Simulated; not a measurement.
# CoCl2, a composed functional: a self-consistent calculation at fixed positions

Program: an electronic-structure code (development build), plane waves with its own PAW datasets. The cell matches entry 9009126 of the Crystallography Open Database, at 1.012 times its volume per atom.

## Input

Lengths are in Å, energies in eV and positions fractional. Keys for the starting density, mixing and convergence are left out.

```yaml
crystal:
  lattice:
    - [1.77914572, 1.02718557, 5.83342926]
    - [-1.77914572, 1.02718557, 5.83342926]
    - [0.0, -2.05438117, 5.83342926]
  atoms:
    - { symbol: Co, position: [0.0, 0.0, 0.0], spin: 3.0 }
    - { symbol: Cl, position: [0.25, 0.25, 0.25] }
    - { symbol: Cl, position: [0.75, 0.75, 0.75] }
kpoints:
  mp_grid: { grid: [6, 6, 6], shift: [0, 0, 0] }
magnetization:
  spin_polarized: true
scf:
  occupations: { method: methfessel_paxton, width: 0.2293 }
hamiltonian:
  pseudopotentials: { kind: paw }
  xc: { exchange: pbesol, correlation: pbesol, exx: { coeff: 0.05 } }
basis:
  ecutwfc: 420
```

## Result

- Free energy: -7220.2288 eV per cell, -2406.7429 eV per atom (its zero depends on the PAW datasets)
- Energy extrapolated to zero smearing: -7220.2288 eV per cell
- Valence electrons: 31
- k-points at the start of the run: 32
- Spin: collinear
- Total spin moment of the cell: about 3.0 μB

Electrons near each atom are the smooth valence density's integral over a sphere (radii in Å: Co 1.39, Cl 1.28). The spheres may overlap, only waves up to 11 Å⁻¹ are summed, and the values aren't ionic charges. The spin moments are the program's own, from other spheres that don't overlap.

| Atom | Electrons | Spin moment, μB |
|---|---|---|
| Co 1 | 15.98 | 2.58 |
| Cl 2 | 6.19 | 0.16 |
| Cl 3 | 6.19 | 0.16 |

Long-wave Fourier components of the smooth valence density, as its integral over the cell times exp(-iG·r), in electrons:

| h k l | d, Å | Re | Im |
|---|---|---|---|
| 1 1 1 | 5.833 | 15.3 | 0.00 |
| 0 0 1 | 3.035 | 12.4 | 0.00 |
| 1 0 0 | 3.035 | 12.4 | 0.00 |
| 0 1 0 | 3.035 | 12.4 | 0.00 |
| 2 2 2 | 2.917 | 5.62 | 0.00 |
| 1 0 1 | 2.907 | 5.58 | 0.00 |
| 1 1 0 | 2.907 | 5.58 | 0.00 |
| 0 1 1 | 2.907 | 5.58 | 0.00 |
| 1 1 2 | 2.519 | 16.4 | 0.00 |
| 2 1 1 | 2.519 | 16.4 | 0.00 |
| 1 2 1 | 2.519 | 16.4 | 0.00 |
| 2 1 2 | 2.313 | 10.6 | 0.00 |
| 2 2 1 | 2.313 | 10.6 | 0.00 |
| 1 2 2 | 2.313 | 10.6 | 0.00 |

This state isn't known to be the ground state.
